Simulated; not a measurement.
# CuO2Ca2Br2, r2SCAN +U: a self-consistent calculation at fixed positions

Program: an electronic-structure code (development build), plane waves with its own PAW datasets. The cell is strained, with displaced atoms. It was generated, and needn't be a real material.

## Input

Lengths are in Å, energies in eV and positions fractional. Keys for the starting density, mixing and convergence are left out.

```yaml
crystal:
  lattice:
    - [0.065209, 3.627725, 0.047615]
    - [3.778047, 0.065209, -0.040405]
    - [2.011635, 1.7404, -8.813971]
  atoms:
    - { symbol: Cu, position: [0.015728, 0.971081, 0.004906], spin: 1.0 }
    - { symbol: O, position: [0.474456, 0.013557, 0.9962] }
    - { symbol: O, position: [0.9939, 0.539147, 0.990319] }
    - { symbol: Ca, position: [0.409897, 0.392398, 0.187991] }
    - { symbol: Ca, position: [0.563529, 0.600193, 0.816931] }
    - { symbol: Br, position: [0.149018, 0.164483, 0.659584] }
    - { symbol: Br, position: [0.830999, 0.817026, 0.327101] }
kpoints:
  mp_grid: { grid: [5, 5, 2], shift: [0.5, 0.0, 0.0] }
magnetization:
  spin_polarized: true
scf:
  occupations: { method: fermi_dirac }
hamiltonian:
  pseudopotentials: { kind: paw }
  xc: r2scan
  hubbard:
    projectors: all-electron-ortho-atomic
    sites: [{ species: Cu, l: d, u_eff: 5.9 }]
basis:
  ecutwfc: 500
```

## Result

- Free energy: -17004.5551 eV per cell, -2429.2222 eV per atom (its zero depends on the PAW datasets)
- Energy extrapolated to zero smearing: -17004.5512 eV per cell
- Valence electrons: 65
- k-points at the start of the run: 26
- Spin: collinear
- Total spin moment of the cell: about 1.0 μB

Electrons near each atom are the smooth valence density's integral over a sphere (radii in Å: Cu 1.40, O 0.95, Ca 1.40, Br 1.40). The spheres may overlap, only waves up to 11 Å⁻¹ are summed, and the values aren't ionic charges. The spin moments are the program's own, from other spheres that don't overlap.

| Atom | Electrons | Spin moment, μB |
|---|---|---|
| Cu 1 | 20.41 | 0.64 |
| O 2 | 5.89 | 0.12 |
| O 3 | 5.87 | 0.13 |
| Ca 4 | 8.53 | 0.00 |
| Ca 5 | 8.57 | 0.00 |
| Br 6 | 6.21 | 0.00 |
| Br 7 | 6.22 | 0.00 |

Eigenvalues of the Hubbard occupation matrices (spin up; spin down):

- Cu 1 3d: 0.98 0.99 0.99 1.00 1.00; 0.38 0.97 0.99 1.00 1.00

Long-wave Fourier components of the smooth valence density, as its integral over the cell times exp(-iG·r), in electrons:

| h k l | d, Å | Re | Im |
|---|---|---|---|
| 0 0 1 | 8.814 | 30.8 | -0.40 |
| 0 0 2 | 4.407 | 12.6 | -0.22 |
| 0 1 1 | 3.708 | 8.40 | 3.32 |
| 0 1 0 | 3.676 | 8.79 | 3.61 |
| 1 0 0 | 3.569 | 8.26 | -2.83 |
| 1 0 1 | 3.533 | 8.92 | -2.72 |
| 0 1 2 | 3.208 | 9.49 | 1.21 |
| 0 1 -1 | 3.146 | 11.0 | 4.05 |
| 1 0 -1 | 3.121 | 9.28 | -1.77 |
| 1 0 2 | 3.050 | 11.5 | -3.28 |
| 0 0 3 | 2.938 | 18.2 | 1.01 |
| 1 1 1 | 2.663 | 19.8 | 2.57 |
| 0 1 3 | 2.605 | 24.8 | 1.52 |
| 1 -1 0 | 2.570 | 18.7 | -5.28 |

This state isn't known to be the ground state.
